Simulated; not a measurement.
# Rh8B4, PBE: a self-consistent calculation at fixed positions

Program: an electronic-structure code (development build), plane waves with its own PAW datasets. The cell matches entry 2310098 of the Crystallography Open Database, at 0.997 times its volume per atom.

## Input

Lengths are in Å, energies in eV and positions fractional. Keys for the starting density, mixing and convergence are left out.

```yaml
crystal:
  lattice:
    - [5.414964, 0.0, 0.0]
    - [0.0, 3.976302, 0.0]
    - [0.0, 0.0, 7.433087]
  atoms:
    - { symbol: Rh, position: [0.167, 0.25, 0.577] }
    - { symbol: Rh, position: [0.333, 0.75, 0.077] }
    - { symbol: Rh, position: [0.667, 0.25, 0.923] }
    - { symbol: Rh, position: [0.833, 0.75, 0.423] }
    - { symbol: Rh, position: [0.026, 0.25, 0.2] }
    - { symbol: Rh, position: [0.474, 0.75, 0.7] }
    - { symbol: Rh, position: [0.526, 0.25, 0.3] }
    - { symbol: Rh, position: [0.974, 0.75, 0.8] }
    - { symbol: B, position: [0.73, 0.25, 0.6] }
    - { symbol: B, position: [0.77, 0.75, 0.1] }
    - { symbol: B, position: [0.23, 0.25, 0.9] }
    - { symbol: B, position: [0.27, 0.75, 0.4] }
kpoints:
  mp_grid: { grid: [4, 5, 3], shift: [0.0, 0.0, 0.5] }
magnetization:
  spin_polarized: false
scf:
  occupations: { method: fermi_dirac }
  lower_state_search: "off"
hamiltonian:
  pseudopotentials: { kind: paw }
  xc: pbe
basis:
  ecutwfc: 420
```

## Result

- Free energy: -51845.3892 eV per cell, -4320.4491 eV per atom (its zero depends on the PAW datasets)
- Energy extrapolated to zero smearing: -51845.2169 eV per cell
- Valence electrons: 148
- k-points at the start of the run: 18
- Spin: not polarised

Electrons near each atom are the smooth valence density's integral over a sphere (radii in Å: Rh 1.40, B 1.15). The spheres may overlap, only waves up to 11 Å⁻¹ are summed, and the values aren't ionic charges.

| Atom | Electrons |
|---|---|
| Rh 1 | 16.21 |
| Rh 2 | 16.21 |
| Rh 3 | 16.21 |
| Rh 4 | 16.21 |
| Rh 5 | 16.13 |
| Rh 6 | 16.13 |
| Rh 7 | 16.13 |
| Rh 8 | 16.13 |
| B 9 | 2.42 |
| B 10 | 2.42 |
| B 11 | 2.42 |
| B 12 | 2.42 |

Long-wave Fourier components of the smooth valence density, as its integral over the cell times exp(-iG·r), in electrons:

| h k l | d, Å | Re | Im |
|---|---|---|---|
| 1 0 1 | 4.377 | -6.53 | 0.00 |
| 1 0 -1 | 4.377 | -6.53 | 0.00 |
| 0 0 2 | 3.716 | -9.83 | 0.00 |
| 0 1 1 | 3.506 | -19.5 | 0.00 |
| 0 1 -1 | 3.506 | 19.5 | 0.00 |
| 1 0 2 | 3.064 | -30.2 | 0.00 |
| 1 0 -2 | 3.064 | 30.2 | 0.00 |
| 1 1 1 | 2.943 | 26.1 | 0.00 |
| 1 1 -1 | 2.943 | 26.1 | 0.00 |
| 1 -1 1 | 2.943 | -26.1 | 0.00 |
| 1 -1 -1 | 2.943 | -26.1 | 0.00 |
| 2 0 0 | 2.708 | 13.3 | 0.00 |
| 2 0 1 | 2.544 | 4.05 | 0.00 |
| 2 0 -1 | 2.544 | -4.05 | 0.00 |

This state isn't known to be the ground state.
